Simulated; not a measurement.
# Ga6Li2I2, a composed functional: a self-consistent calculation at fixed positions

Program: an electronic-structure code (development build), plane waves with its own PAW datasets. The cell is a known structure type with other elements put in, at an estimated volume. It was generated, and needn't be a real material.

## Input

Lengths are in Å, energies in eV and positions fractional. Keys for the starting density, mixing and convergence are left out.

```yaml
crystal:
  lattice:
    - [6.148677, 0.0, 0.0]
    - [-3.074338, 5.324914, 0.0]
    - [0.0, 0.0, 5.802968]
  atoms:
    - { symbol: Ga, position: [0.3425, 0.094, 0.9152] }
    - { symbol: Ga, position: [0.2485, 0.3425, 0.4152] }
    - { symbol: Ga, position: [0.906, 0.2485, 0.9152] }
    - { symbol: Ga, position: [0.6575, 0.906, 0.4152] }
    - { symbol: Ga, position: [0.7515, 0.6575, 0.9152] }
    - { symbol: Ga, position: [0.094, 0.7515, 0.4152] }
    - { symbol: Li, position: [0.0, 0.0, 0.661] }
    - { symbol: Li, position: [0.0, 0.0, 0.161] }
    - { symbol: I, position: [0.3333, 0.6667, 0.25] }
    - { symbol: I, position: [0.6666, 0.3333, 0.75] }
kpoints:
  mp_grid: { grid: [4, 4, 3], shift: [0.0, 0.0, 0.5] }
magnetization:
  spin_polarized: false
scf:
  occupations: { method: fermi_dirac }
  lower_state_search: "off"
hamiltonian:
  pseudopotentials: { kind: paw }
  xc:
    exchange: { pbe: { weight: 1.0, kappa: 0.829, mu: 0.267 } }
    correlation: lyp
basis:
  ecutwfc: 420
```

## Result

- Free energy: -38317.3635 eV per cell, -3831.7363 eV per atom (its zero depends on the PAW datasets)
- Energy extrapolated to zero smearing: -38317.2849 eV per cell
- Valence electrons: 118
- k-points at the start of the run: 26
- Spin: not polarised

Electrons near each atom are the smooth valence density's integral over a sphere (radii in Å: Ga 1.40, Li 1.40, I 1.40). The spheres may overlap, only waves up to 11 Å⁻¹ are summed, and the values aren't ionic charges.

| Atom | Electrons |
|---|---|
| Ga 1 | 12.66 |
| Ga 2 | 12.66 |
| Ga 3 | 12.66 |
| Ga 4 | 12.66 |
| Ga 5 | 12.66 |
| Ga 6 | 12.66 |
| Li 7 | 3.40 |
| Li 8 | 3.40 |
| I 9 | 16.30 |
| I 10 | 16.30 |

Long-wave Fourier components of the smooth valence density, as its integral over the cell times exp(-iG·r), in electrons:

| h k l | d, Å | Re | Im |
|---|---|---|---|
| 0 1 0 | 5.325 | -2.24 | 0.00 |
| 1 0 0 | 5.325 | -2.25 | 0.00 |
| 1 -1 0 | 5.325 | -2.25 | 0.00 |
| 0 1 1 | 3.923 | 28.5 | -12.8 |
| 0 1 -1 | 3.923 | -28.5 | -12.8 |
| 1 0 1 | 3.923 | -28.5 | 12.8 |
| 1 0 -1 | 3.923 | 28.5 | 12.8 |
| 1 -1 1 | 3.923 | 28.5 | -12.8 |
| 1 -1 -1 | 3.923 | -28.5 | -12.8 |
| 1 1 0 | 3.074 | 2.35 | 0.01 |
| 1 -2 0 | 3.074 | 2.35 | 0.01 |
| 2 -1 0 | 3.074 | 2.35 | 0.01 |
| 0 0 2 | 2.901 | 4.68 | 43.5 |
| 1 1 1 | 2.717 | 15.3 | -26.0 |

This state isn't known to be the ground state.
